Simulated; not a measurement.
# Cu4Sb2Co2O12, PBE +U: a self-consistent calculation at fixed positions

Program: an electronic-structure code (development build), plane waves with its own PAW datasets. The cell is a known structure type with other elements put in, at an estimated volume. It was generated, and needn't be a real material.

## Input

Lengths are in Å, energies in eV and positions fractional. Keys for the starting density, mixing and convergence are left out.

```yaml
crystal:
  lattice:
    - [4.92533877, 4.92533877, 0.0]
    - [-4.92533877, 4.92533877, 0.0]
    - [2.46266938, 2.46266938, -3.5825916]
  atoms:
    - { symbol: Cu, position: [0.008, 0.25, 0.484] }
    - { symbol: Cu, position: [0.508, 0.75, 0.484] }
    - { symbol: Cu, position: [0.008, 0.75, 0.484] }
    - { symbol: Cu, position: [0.508, 0.25, 0.484] }
    - { symbol: Sb, position: [0.001, 0.0, 0.998] }
    - { symbol: Sb, position: [0.501, 0.5, 0.998] }
    - { symbol: Co, position: [0.496, 0.0, 0.008] }
    - { symbol: Co, position: [0.996, 0.5, 0.008] }
    - { symbol: O, position: [0.267, 0.5, 0.466] }
    - { symbol: O, position: [0.767, 0.0, 0.466] }
    - { symbol: O, position: [0.232, 0.0, 0.536] }
    - { symbol: O, position: [0.732, 0.5, 0.536] }
    - { symbol: O, position: [0.263, 0.0, 0.956] }
    - { symbol: O, position: [0.763, 0.5, 0.956] }
    - { symbol: O, position: [0.022, 0.241, 0.956] }
    - { symbol: O, position: [0.522, 0.741, 0.956] }
    - { symbol: O, position: [0.281, 0.5, 0.956] }
    - { symbol: O, position: [0.781, 0.0, 0.956] }
    - { symbol: O, position: [0.022, 0.759, 0.956] }
    - { symbol: O, position: [0.522, 0.259, 0.956] }
kpoints:
  mp_grid: { grid: [4, 3, 5], shift: [0.5, 0.5, 0.0] }
magnetization:
  spin_polarized: true
scf:
  occupations: { method: fermi_dirac }
hamiltonian:
  pseudopotentials: { kind: paw }
  xc: pbe
  hubbard:
    projectors: all-electron-ortho-atomic
    sites:
      - { species: Co, l: d, u_eff: 1.86 }
      - { species: Cu, l: d, u_eff: 4.41 }
      - { species: O, l: p, u_eff: 1.89 }
basis:
  ecutwfc: 420
```

## Result

- Free energy: -56475.1695 eV per cell, -2823.7585 eV per atom (its zero depends on the PAW datasets)
- Energy extrapolated to zero smearing: -56474.9924 eV per cell
- Valence electrons: 212
- k-points at the start of the run: 20
- Spin: collinear

Electrons near each atom are the smooth valence density's integral over a sphere (radii in Å: Cu 1.40, Sb 1.40, Co 1.39, O 0.95). The spheres may overlap, only waves up to 11 Å⁻¹ are summed, and the values aren't ionic charges. The spin moments are the program's own, from other spheres that don't overlap.

| Atom | Electrons | Spin moment, μB |
|---|---|---|
| Cu 1 | 18.11 | 0.19 |
| Cu 2 | 18.11 | 0.19 |
| Cu 3 | 18.11 | 0.19 |
| Cu 4 | 18.11 | 0.19 |
| Sb 5 | 18.35 | 0.00 |
| Sb 6 | 18.35 | 0.00 |
| Co 7 | 18.44 | 0.45 |
| Co 8 | 18.44 | 0.45 |
| O 9 | 5.99 | 0.09 |
| O 10 | 5.99 | 0.09 |
| O 11 | 6.00 | 0.20 |
| O 12 | 6.00 | 0.20 |
| O 13 | 6.01 | 0.16 |
| O 14 | 6.01 | 0.16 |
| O 15 | 6.01 | 0.16 |
| O 16 | 6.01 | 0.16 |
| O 17 | 6.01 | 0.16 |
| O 18 | 6.01 | 0.16 |
| O 19 | 6.01 | 0.16 |
| O 20 | 6.01 | 0.16 |

Long-wave Fourier components of the smooth valence density, as its integral over the cell times exp(-iG·r), in electrons:

| h k l | d, Å | Re | Im |
|---|---|---|---|
| 1 1 0 | 4.059 | -1.95 | -1.11 |
| 1 1 1 | 4.059 | -1.95 | 1.11 |
| 1 -1 0 | 4.059 | -1.95 | -1.11 |
| 1 -1 1 | 4.059 | -1.95 | 1.11 |
| 0 0 1 | 3.583 | 3.26 | 3.55 |
| 0 2 0 | 3.483 | 3.79 | 0.00 |
| 2 0 1 | 3.483 | 3.79 | 0.00 |
| 0 2 1 | 2.497 | 75.0 | 4.45 |
| 0 2 -1 | 2.497 | 75.0 | -4.45 |
| 2 0 0 | 2.497 | 75.0 | -4.45 |
| 2 0 2 | 2.497 | 75.0 | 4.45 |
| 2 2 1 | 2.463 | 74.4 | 0.00 |
| 2 -2 1 | 2.463 | 74.4 | 0.00 |
| 1 1 2 | 2.149 | -10.1 | 2.49 |

This state isn't known to be the ground state.
